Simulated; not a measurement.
# CoN2C2S2, PBE: a self-consistent calculation at fixed positions

Program: an electronic-structure code (development build), plane waves with its own PAW datasets. The cell is a known structure type with other elements put in, then strained and with its atoms displaced. It was generated, and needn't be a real material.

## Input

Lengths are in Å, energies in eV and positions fractional. Keys for the starting density, mixing and convergence are left out.

```yaml
crystal:
  lattice:
    - [0.014386, 3.70198, 0.014787]
    - [5.544421, -1.830106, -0.006902]
    - [1.958688, -0.016644, -6.040149]
  atoms:
    - { symbol: Co, position: [0.020749, 0.000645, 0.006063] }
    - { symbol: "N", position: [0.87122, 0.747196, 0.821688] }
    - { symbol: "N", position: [0.128529, 0.268443, 0.175048] }
    - { symbol: C, position: [0.767064, 0.524726, 0.792419] }
    - { symbol: C, position: [0.232892, 0.480003, 0.200366] }
    - { symbol: S, position: [0.619511, 0.237794, 0.745535] }
    - { symbol: S, position: [0.375328, 0.760663, 0.243573] }
kpoints:
  mp_grid: { grid: [5, 4, 3], shift: [0.0, 0.0, 0.5] }
magnetization:
  spin_polarized: false
scf:
  occupations: { method: fermi_dirac, width: 0.0582 }
  lower_state_search: "off"
hamiltonian:
  pseudopotentials: { kind: paw }
  xc: pbe
basis:
  ecutwfc: 420
```

## Result

- Free energy: -8196.9657 eV per cell, -1170.9951 eV per atom (its zero depends on the PAW datasets)
- Energy extrapolated to zero smearing: -8196.9284 eV per cell
- Valence electrons: 47
- k-points at the start of the run: 31
- Spin: not polarised

Electrons near each atom are the smooth valence density's integral over a sphere (radii in Å: Co 1.39, N 1.02, C 1.06, S 1.32). The spheres may overlap, only waves up to 11 Å⁻¹ are summed, and the values aren't ionic charges.

| Atom | Electrons |
|---|---|
| Co 1 | 16.44 |
| N 2 | 4.98 |
| N 3 | 5.13 |
| C 4 | 4.28 |
| C 5 | 4.58 |
| S 6 | 5.48 |
| S 7 | 5.59 |

Long-wave Fourier components of the smooth valence density, as its integral over the cell times exp(-iG·r), in electrons:

| h k l | d, Å | Re | Im |
|---|---|---|---|
| 0 0 1 | 6.040 | 21.5 | -0.51 |
| 0 1 0 | 5.281 | 8.82 | 0.08 |
| 0 1 1 | 4.771 | 12.8 | -0.01 |
| 1 0 0 | 3.504 | 14.5 | -1.86 |
| 1 -1 0 | 3.483 | 13.8 | -1.46 |
| 0 1 -1 | 3.479 | 12.7 | 0.28 |
| 1 -1 -1 | 3.171 | 2.16 | -1.12 |
| 1 0 1 | 3.164 | 2.14 | -2.50 |
| 0 1 2 | 3.060 | 10.6 | -0.77 |
| 0 0 2 | 3.020 | -0.21 | -1.58 |
| 1 0 -1 | 2.913 | 25.9 | -1.36 |
| 1 -1 1 | 2.884 | 25.4 | -1.35 |
| 0 2 1 | 2.751 | 12.8 | -0.37 |
| 0 2 0 | 2.640 | 5.29 | 0.37 |

This state isn't known to be the ground state.
